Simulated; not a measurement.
# Co2O4Ca4Ba4, PBE: a self-consistent calculation at fixed positions

Program: an electronic-structure code (development build), plane waves with its own PAW datasets. The cell is a known structure type with other elements put in, at an estimated volume. It was generated, and needn't be a real material.

## Input

Lengths are in Å, energies in eV and positions fractional. Keys for the starting density, mixing and convergence are left out.

```yaml
crystal:
  lattice:
    - [2.00109207, 6.00327721, -8.91531801]
    - [4.00218514, 0.0, 0.0]
    - [-2.00109207, 2.00109308, 8.91531801]
  atoms:
    - { symbol: Co, position: [0.0, 0.0, 0.0] }
    - { symbol: Co, position: [0.5, 0.0, 0.5] }
    - { symbol: O, position: [0.25, 0.0, 0.25] }
    - { symbol: O, position: [0.75, 0.0, 0.75] }
    - { symbol: O, position: [0.0, 0.5, 0.0] }
    - { symbol: O, position: [0.5, 0.5, 0.5] }
    - { symbol: Ca, position: [0.29515, 0.4097, 0.11455] }
    - { symbol: Ca, position: [0.79515, 0.4097, 0.61455] }
    - { symbol: Ca, position: [0.20485, 0.5903, 0.38545] }
    - { symbol: Ca, position: [0.70485, 0.5903, 0.88545] }
    - { symbol: Ba, position: [0.41465, 0.1707, 0.75605] }
    - { symbol: Ba, position: [0.91465, 0.1707, 0.25605] }
    - { symbol: Ba, position: [0.08535, 0.8293, 0.74395] }
    - { symbol: Ba, position: [0.58535, 0.8293, 0.24395] }
kpoints:
  mp_grid: { grid: [3, 5, 3], shift: [0.5, 0.5, 0.0] }
magnetization:
  spin_polarized: false
scf:
  occupations: { method: fermi_dirac }
hamiltonian:
  pseudopotentials: { kind: paw }
  xc: pbe
basis:
  ecutwfc: 420
```

## Result

- Free energy: -43585.2857 eV per cell, -3113.2347 eV per atom (its zero depends on the PAW datasets)
- Energy extrapolated to zero smearing: -43585.0709 eV per cell
- Valence electrons: 138
- k-points at the start of the run: 23
- Spin: not polarised

Electrons near each atom are the smooth valence density's integral over a sphere (radii in Å: Co 1.39, O 0.95, Ca 1.40, Ba 1.40). The spheres may overlap, only waves up to 11 Å⁻¹ are summed, and the values aren't ionic charges.

| Atom | Electrons |
|---|---|
| Co 1 | 16.99 |
| Co 2 | 16.99 |
| O 3 | 5.62 |
| O 4 | 5.62 |
| O 5 | 5.62 |
| O 6 | 5.62 |
| Ca 7 | 8.61 |
| Ca 8 | 8.61 |
| Ca 9 | 8.61 |
| Ca 10 | 8.61 |
| Ba 11 | 7.53 |
| Ba 12 | 7.53 |
| Ba 13 | 7.53 |
| Ba 14 | 7.53 |

Long-wave Fourier components of the smooth valence density, as its integral over the cell times exp(-iG·r), in electrons:

| h k l | d, Å | Re | Im |
|---|---|---|---|
| 1 0 -1 | 8.915 | 52.6 | 0.00 |
| 2 0 -2 | 4.458 | 22.3 | 0.00 |
| 1 0 1 | 3.905 | 14.8 | 0.00 |
| 1 1 -1 | 3.905 | 14.8 | 0.00 |
| 0 1 0 | 3.905 | 14.8 | 0.00 |
| 2 0 0 | 3.905 | 14.8 | 0.00 |
| 0 0 2 | 3.320 | 13.6 | 0.00 |
| 1 -1 -1 | 3.320 | 13.7 | 0.00 |
| 2 1 -2 | 3.320 | 13.7 | 0.00 |
| 3 0 -1 | 3.320 | 13.6 | 0.00 |
| 3 0 -3 | 2.972 | 34.8 | 0.00 |
| 1 -1 1 | 2.830 | 40.8 | 0.00 |
| 2 1 0 | 2.830 | 40.8 | 0.00 |
| 0 1 -2 | 2.697 | 10.1 | 0.00 |

This state isn't known to be the ground state.
